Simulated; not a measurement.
# YKS2, a composed functional: a self-consistent calculation at fixed positions

Program: an electronic-structure code (development build), plane waves with its own PAW datasets. The cell matches entry 2105803 of the Crystallography Open Database, at 1.004 times its volume per atom.

## Input

Lengths are in Å, energies in eV and positions fractional. Keys for the starting density, mixing and convergence are left out.

```yaml
crystal:
  lattice:
    - [2.01365371, 1.1625876, 7.30502255]
    - [-2.01365371, 1.1625876, 7.30502255]
    - [0.0, -2.32516518, 7.30502255]
  atoms:
    - { symbol: "Y", position: [0.5, 0.5, 0.5] }
    - { symbol: K, position: [0.0, 0.0, 0.0] }
    - { symbol: S, position: [0.23444, 0.23444, 0.23444] }
    - { symbol: S, position: [0.76556, 0.76556, 0.76556] }
kpoints:
  mp_grid: { grid: [3, 3, 3], shift: [0, 0, 0] }
magnetization:
  spin_polarized: false
scf:
  occupations: { method: fermi_dirac }
hamiltonian:
  pseudopotentials: { kind: paw }
  xc: { preset: r2scan0, exx: 0.398 }
basis:
  ecutwfc: 500
```

## Result

The hybrid ran on the mesh above. Its free energy and density were then corrected to a 5×5×5 mesh, by adding the change that an r2SCAN run showed between the two meshes.

- Free energy: -7221.5213 eV per cell, -1805.3803 eV per atom (its zero depends on the PAW datasets)
- Valence electrons: 32
- k-points at the start of the run: 6
- Spin: not polarised

Electrons near each atom are the smooth valence density's integral over a sphere (radii in Å: Y 1.40, K 1.40, S 1.32). The spheres may overlap, only waves up to 11 Å⁻¹ are summed, and the values aren't ionic charges.

| Atom | Electrons |
|---|---|
| Y 1 | 8.72 |
| K 2 | 7.85 |
| S 3 | 5.45 |
| S 4 | 5.45 |

Long-wave Fourier components of the smooth valence density, as its integral over the cell times exp(-iG·r), in electrons:

| h k l | d, Å | Re | Im |
|---|---|---|---|
| 1 1 1 | 7.305 | -4.52 | 0.00 |
| 2 2 2 | 3.652 | 6.16 | 0.00 |
| 0 1 0 | 3.444 | 0.40 | 0.00 |
| 0 0 1 | 3.444 | 0.40 | 0.00 |
| 1 0 0 | 3.444 | 0.40 | 0.00 |
| 0 1 1 | 3.324 | 5.00 | 0.00 |
| 1 0 1 | 3.324 | 5.00 | 0.00 |
| 1 1 0 | 3.324 | 5.00 | 0.00 |
| 1 1 2 | 2.942 | 14.9 | 0.00 |
| 1 2 1 | 2.942 | 14.9 | 0.00 |
| 2 1 1 | 2.942 | 14.9 | 0.00 |
| 1 2 2 | 2.729 | 2.09 | 0.00 |
| 2 1 2 | 2.729 | 2.09 | 0.00 |
| 2 2 1 | 2.729 | 2.09 | 0.00 |

This state isn't known to be the ground state.
